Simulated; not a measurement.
# Au6Ge3La2, r2SCAN: a self-consistent calculation at fixed positions

Program: an electronic-structure code (development build), plane waves with its own PAW datasets. The cell is a known structure type with other elements put in, at an estimated volume. It was generated, and needn't be a real material.

## Input

Lengths are in Å, energies in eV and positions fractional. Keys for the starting density, mixing and convergence are left out.

```yaml
crystal:
  lattice:
    - [8.002493, 0.0, 0.0]
    - [-4.001246, 6.930366, 0.0]
    - [0.0, 0.0, 4.307693]
  atoms:
    - { symbol: Au, position: [0.188, 0.0, 0.0] }
    - { symbol: Au, position: [0.812, 0.812, 0.0] }
    - { symbol: Au, position: [0.0, 0.188, 0.0] }
    - { symbol: Ge, position: [0.3775, 0.0, 0.5] }
    - { symbol: Ge, position: [0.6225, 0.6225, 0.5] }
    - { symbol: Ge, position: [0.0, 0.3775, 0.5] }
    - { symbol: La, position: [0.3333, 0.6667, 0.0] }
    - { symbol: La, position: [0.6667, 0.3333, 0.0] }
    - { symbol: Au, position: [0.7089, 0.0, 0.5] }
    - { symbol: Au, position: [0.2911, 0.2911, 0.5] }
    - { symbol: Au, position: [0.0, 0.7089, 0.5] }
kpoints:
  mp_grid: { grid: [3, 3, 4], shift: [0.0, 0.0, 0.0] }
magnetization:
  spin_polarized: false
scf:
  occupations: { method: cold, width: 0.0143 }
  lower_state_search: "off"
hamiltonian:
  pseudopotentials: { kind: paw }
  xc: r2scan
basis:
  ecutwfc: 500
```

## Result

- Free energy: -104424.5957 eV per cell, -9493.1451 eV per atom (its zero depends on the PAW datasets)
- Energy extrapolated to zero smearing: -104424.5957 eV per cell
- Valence electrons: 178
- k-points at the start of the run: 12
- Spin: not polarised

Electrons near each atom are the smooth valence density's integral over a sphere (radii in Å: Au 1.40, Ge 1.40, La 1.40). The spheres may overlap, only waves up to 11 Å⁻¹ are summed, and the values aren't ionic charges.

| Atom | Electrons |
|---|---|
| Au 1 | 18.03 |
| Au 2 | 18.04 |
| Au 3 | 18.03 |
| Ge 4 | 13.01 |
| Ge 5 | 13.01 |
| Ge 6 | 13.01 |
| La 7 | 8.12 |
| La 8 | 8.12 |
| Au 9 | 17.85 |
| Au 10 | 17.85 |
| Au 11 | 17.85 |

Long-wave Fourier components of the smooth valence density, as its integral over the cell times exp(-iG·r), in electrons:

| h k l | d, Å | Re | Im |
|---|---|---|---|
| 1 0 0 | 6.930 | 24.4 | 0.00 |
| 0 1 0 | 6.930 | 24.4 | 0.00 |
| 1 -1 0 | 6.930 | 24.4 | 0.00 |
| 0 0 1 | 4.308 | -21.7 | 0.00 |
| 1 1 0 | 4.001 | -23.1 | -8.23 |
| 1 -2 0 | 4.001 | -23.1 | -8.23 |
| 2 -1 0 | 4.001 | -23.1 | 8.23 |
| 1 0 1 | 3.659 | 16.7 | 0.00 |
| 1 0 -1 | 3.659 | 16.7 | 0.00 |
| 0 1 1 | 3.659 | 16.7 | 0.00 |
| 0 1 -1 | 3.659 | 16.7 | 0.00 |
| 1 -1 1 | 3.659 | 16.7 | 0.00 |
| 1 -1 -1 | 3.659 | 16.7 | 0.00 |
| 2 0 0 | 3.465 | -9.05 | 0.00 |

This state isn't known to be the ground state.
